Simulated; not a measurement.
# Li2F8V2Ca2, LDA: a self-consistent calculation at fixed positions

Program: an electronic-structure code (development build), plane waves with its own PAW datasets. The cell is a known structure type with other elements put in, at an estimated volume. It was generated, and needn't be a real material.

## Input

Lengths are in Å, energies in eV and positions fractional. Keys for the starting density, mixing and convergence are left out.

```yaml
crystal:
  lattice:
    - [2.94681353, 4.65405411, 0.0]
    - [2.94681353, -4.65405411, 0.0]
    - [0.0, 0.0, -7.1648797]
  atoms:
    - { symbol: Li, position: [0.5, 0.5, 0.0] }
    - { symbol: Li, position: [0.5, 0.5, 0.5] }
    - { symbol: F, position: [0.25, 0.75, 0.44] }
    - { symbol: F, position: [0.75, 0.25, 0.94] }
    - { symbol: F, position: [0.75, 0.25, 0.56] }
    - { symbol: F, position: [0.25, 0.75, 0.06] }
    - { symbol: F, position: [0.71, 0.82, 0.75] }
    - { symbol: F, position: [0.29, 0.18, 0.25] }
    - { symbol: F, position: [0.82, 0.71, 0.25] }
    - { symbol: F, position: [0.18, 0.29, 0.75] }
    - { symbol: V, position: [0.848, 0.152, 0.75], spin: 2.0 }
    - { symbol: V, position: [0.152, 0.848, 0.25], spin: 2.0 }
    - { symbol: Ca, position: [0.17, 0.83, 0.75] }
    - { symbol: Ca, position: [0.83, 0.17, 0.25] }
kpoints:
  mp_grid: { grid: [4, 4, 3], shift: [0.5, 0.5, 0.5] }
magnetization:
  spin_polarized: true
scf:
  occupations: { method: fermi_dirac }
hamiltonian:
  pseudopotentials: { kind: paw }
  xc: lda
basis:
  ecutwfc: 420
```

## Result

- Free energy: -16020.9566 eV per cell, -1144.3540 eV per atom (its zero depends on the PAW datasets)
- Energy extrapolated to zero smearing: -16020.8424 eV per cell
- Valence electrons: 108
- k-points at the start of the run: 12
- Spin: collinear
- Total spin moment of the cell: about 5.5 μB

Electrons near each atom are the smooth valence density's integral over a sphere (radii in Å: Li 1.40, F 0.96, V 1.40, Ca 1.40). The spheres may overlap, only waves up to 11 Å⁻¹ are summed, and the values aren't ionic charges. The spin moments are the program's own, from other spheres that don't overlap.

| Atom | Electrons | Spin moment, μB |
|---|---|---|
| Li 1 | 2.43 | 0.01 |
| Li 2 | 2.43 | 0.01 |
| F 3 | 6.85 | 0.05 |
| F 4 | 6.85 | 0.05 |
| F 5 | 6.85 | 0.05 |
| F 6 | 6.85 | 0.05 |
| F 7 | 6.83 | 0.06 |
| F 8 | 6.83 | 0.06 |
| F 9 | 6.83 | 0.06 |
| F 10 | 6.83 | 0.06 |
| V 11 | 16.24 | 1.26 |
| V 12 | 16.24 | 1.26 |
| Ca 13 | 8.52 | 0.12 |
| Ca 14 | 8.52 | 0.12 |

Long-wave Fourier components of the smooth valence density, as its integral over the cell times exp(-iG·r), in electrons:

| h k l | d, Å | Re | Im |
|---|---|---|---|
| 0 1 0 | 4.979 | 17.6 | 0.00 |
| 1 0 0 | 4.979 | 17.6 | 0.00 |
| 1 -1 0 | 4.654 | -16.1 | 0.00 |
| 0 1 1 | 4.089 | 13.9 | 0.00 |
| 0 1 -1 | 4.089 | -13.9 | 0.00 |
| 1 0 1 | 4.089 | -13.9 | 0.00 |
| 1 0 -1 | 4.089 | 13.9 | 0.00 |
| 1 -1 1 | 3.903 | -22.2 | 0.00 |
| 1 -1 -1 | 3.903 | 22.2 | 0.00 |
| 0 0 2 | 3.582 | -33.7 | 0.00 |
| 1 1 0 | 2.947 | 31.6 | 0.00 |
| 0 1 2 | 2.908 | -20.1 | 0.00 |
| 0 1 -2 | 2.908 | -20.1 | 0.00 |
| 1 0 2 | 2.908 | -20.1 | 0.00 |

This state isn't known to be the ground state.
